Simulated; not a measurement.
# LuF6Rb2Zn2Te2N4H8, PBE: a self-consistent calculation at fixed positions

Program: an electronic-structure code (development build), plane waves with its own PAW datasets. The cell is a stack of two films. It was generated, and needn't be a real material.

## Input

Lengths are in Å, energies in eV and positions fractional. Keys for the starting density, mixing and convergence are left out.

```yaml
crystal:
  lattice:
    - [4.601996, -0.000561, -0.000191]
    - [-0.000806, 6.61124, -0.000422]
    - [-0.000533, -0.000821, 12.844077]
  atoms:
    - { symbol: Lu, position: [0.660923, 0.139826, 0.212233] }
    - { symbol: F, position: [0.847387, 0.162651, 0.076158] }
    - { symbol: F, position: [0.848272, 0.387402, 0.279017] }
    - { symbol: F, position: [0.84774, 0.913329, 0.281928] }
    - { symbol: F, position: [0.457486, 0.155104, 0.347806] }
    - { symbol: F, position: [0.430708, 0.377147, 0.146596] }
    - { symbol: F, position: [0.45952, 0.919157, 0.150088] }
    - { symbol: Rb, position: [0.318221, 0.655465, 0.359962] }
    - { symbol: Rb, position: [0.973789, 0.662034, 0.072083] }
    - { symbol: Zn, position: [0.842653, 0.472364, 0.579126] }
    - { symbol: Zn, position: [0.336923, 0.981141, 0.531591] }
    - { symbol: Te, position: [0.816826, 0.856456, 0.62755] }
    - { symbol: Te, position: [0.332764, 0.351524, 0.481804] }
    - { symbol: "N", position: [0.8226, 0.37193, 0.723839] }
    - { symbol: "N", position: [0.079153, 0.872446, 0.931179] }
    - { symbol: H, position: [0.823106, 0.212205, 0.7217] }
    - { symbol: H, position: [0.09866, 0.725187, 0.939417] }
    - { symbol: H, position: [0.03414, 0.400574, 0.76461] }
    - { symbol: H, position: [0.87066, 0.884371, 0.895119] }
    - { symbol: "N", position: [0.581387, 0.441101, 0.793086] }
    - { symbol: "N", position: [0.335475, 0.940738, 0.870619] }
    - { symbol: H, position: [0.57571, 0.559673, 0.78462] }
    - { symbol: H, position: [0.323507, 0.077395, 0.878615] }
    - { symbol: H, position: [0.696644, 0.396873, 0.86368] }
    - { symbol: H, position: [0.222182, 0.920679, 0.795098] }
kpoints:
  mp_grid: { grid: [4, 3, 2], shift: [0.0, 0.5, 0.5] }
magnetization:
  spin_polarized: false
scf:
  occupations: { method: gaussian, width: 0.0408 }
  lower_state_search: "off"
hamiltonian:
  pseudopotentials: { kind: paw }
  xc: pbe
basis:
  ecutwfc: 420
```

## Result

- Free energy: -48380.8315 eV per cell, -1935.2333 eV per atom (its zero depends on the PAW datasets)
- Energy extrapolated to zero smearing: -48380.8256 eV per cell
- Valence electrons: 169
- k-points at the start of the run: 12
- Spin: not polarised

Electrons near each atom are the smooth valence density's integral over a sphere (radii in Å: Lu 1.40, F 0.96, Rb 1.40, Zn 1.40, Te 1.40, N 1.02, H 0.66). The spheres may overlap, only waves up to 11 Å⁻¹ are summed, and the values aren't ionic charges.

| Atom | Electrons |
|---|---|
| Lu 1 | 24.01 |
| F 2 | 6.73 |
| F 3 | 6.72 |
| F 4 | 6.76 |
| F 5 | 6.75 |
| F 6 | 6.71 |
| F 7 | 6.78 |
| Rb 8 | 7.59 |
| Rb 9 | 7.57 |
| Zn 10 | 11.39 |
| Zn 11 | 11.11 |
| Te 12 | 14.16 |
| Te 13 | 14.25 |
| N 14 | 5.34 |
| N 15 | 5.46 |
| H 16 | 0.90 |
| H 17 | 1.10 |
| H 18 | 0.79 |
| H 19 | 0.88 |
| N 20 | 5.55 |
| N 21 | 5.42 |
| H 22 | 1.51 |
| H 23 | 1.20 |
| H 24 | 0.84 |
| H 25 | 0.83 |

Long-wave Fourier components of the smooth valence density, as its integral over the cell times exp(-iG·r), in electrons:

| h k l | d, Å | Re | Im |
|---|---|---|---|
| 0 0 1 | 12.844 | -20.3 | -29.4 |
| 0 1 0 | 6.611 | 16.1 | -19.6 |
| 0 0 2 | 6.422 | -10.4 | -27.7 |
| 0 1 -1 | 5.878 | 34.6 | 17.8 |
| 0 1 1 | 5.878 | -13.5 | -10.2 |
| 0 1 -2 | 4.607 | -5.67 | 19.5 |
| 0 1 2 | 4.606 | -11.0 | 7.46 |
| 1 0 0 | 4.602 | -14.5 | 23.6 |
| 1 0 -1 | 4.332 | -0.70 | -11.5 |
| 1 0 1 | 4.332 | 13.2 | 28.4 |
| 0 0 3 | 4.281 | -21.1 | 24.5 |
| 1 -1 0 | 3.777 | -22.5 | -19.5 |
| 1 1 0 | 3.777 | 0.17 | 23.6 |
| 1 0 -2 | 3.741 | -21.3 | -30.6 |

This state isn't known to be the ground state.
